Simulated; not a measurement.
# Cs2N2O6, r2SCAN: a self-consistent calculation at fixed positions

Program: an electronic-structure code (development build), plane waves with its own PAW datasets. The cell matches entry 2106533 of the Crystallography Open Database, at 1.036 times its volume per atom.

## Input

Lengths are in Å, energies in eV and positions fractional. Keys for the starting density, mixing and convergence are left out.

```yaml
crystal:
  lattice:
    - [5.906449, 0.0, 0.0]
    - [0.0, 5.204192, 0.0]
    - [0.0, 0.0, 5.037229]
  atoms:
    - { symbol: Cs, position: [0.0, 0.5, 0.59] }
    - { symbol: Cs, position: [0.5, 0.0, 0.41] }
    - { symbol: "N", position: [0.0, 0.0, 0.0] }
    - { symbol: "N", position: [0.5, 0.5, 0.0] }
    - { symbol: O, position: [0.18, 0.0, 0.88] }
    - { symbol: O, position: [0.82, 0.0, 0.88] }
    - { symbol: O, position: [0.68, 0.5, 0.12] }
    - { symbol: O, position: [0.32, 0.5, 0.12] }
    - { symbol: O, position: [0.0, 0.0, 0.24] }
    - { symbol: O, position: [0.5, 0.5, 0.76] }
kpoints:
  mp_grid: { grid: [3, 4, 4], shift: [0.5, 0.0, 0.5] }
magnetization:
  spin_polarized: false
scf:
  occupations: { method: fermi_dirac, width: 0.1246 }
  lower_state_search: "off"
hamiltonian:
  pseudopotentials: { kind: paw }
  xc: r2scan
basis:
  ecutwfc: 500
```

## Result

- Free energy: -15547.5715 eV per cell, -1554.7572 eV per atom (its zero depends on the PAW datasets)
- Energy extrapolated to zero smearing: -15547.5715 eV per cell
- Valence electrons: 64
- k-points at the start of the run: 12
- Spin: not polarised

Electrons near each atom are the smooth valence density's integral over a sphere (radii in Å: Cs 1.40, N 1.02, O 0.95). The spheres may overlap, only waves up to 11 Å⁻¹ are summed, and the values aren't ionic charges.

| Atom | Electrons |
|---|---|
| Cs 1 | 6.71 |
| Cs 2 | 6.71 |
| N 3 | 7.15 |
| N 4 | 7.15 |
| O 5 | 6.08 |
| O 6 | 6.08 |
| O 7 | 6.08 |
| O 8 | 6.08 |
| O 9 | 6.13 |
| O 10 | 6.13 |

Long-wave Fourier components of the smooth valence density, as its integral over the cell times exp(-iG·r), in electrons:

| h k l | d, Å | Re | Im |
|---|---|---|---|
| 0 0 1 | 5.037 | 14.6 | 0.00 |
| 1 1 0 | 3.905 | 16.7 | 0.00 |
| 1 -1 0 | 3.905 | 16.7 | 0.00 |
| 1 0 1 | 3.833 | 0.00 | 0.61 |
| 1 0 -1 | 3.833 | 0.00 | -0.61 |
| 0 1 1 | 3.619 | 0.00 | -0.80 |
| 0 1 -1 | 3.619 | 0.00 | 0.80 |
| 1 1 1 | 3.086 | 17.3 | 0.00 |
| 1 1 -1 | 3.086 | 17.3 | 0.00 |
| 1 -1 1 | 3.086 | 17.3 | 0.00 |
| 1 -1 -1 | 3.086 | 17.3 | 0.00 |
| 2 0 0 | 2.953 | 8.70 | 0.00 |
| 0 2 0 | 2.602 | 33.5 | 0.00 |
| 2 0 1 | 2.548 | -5.44 | 0.00 |

This state isn't known to be the ground state.
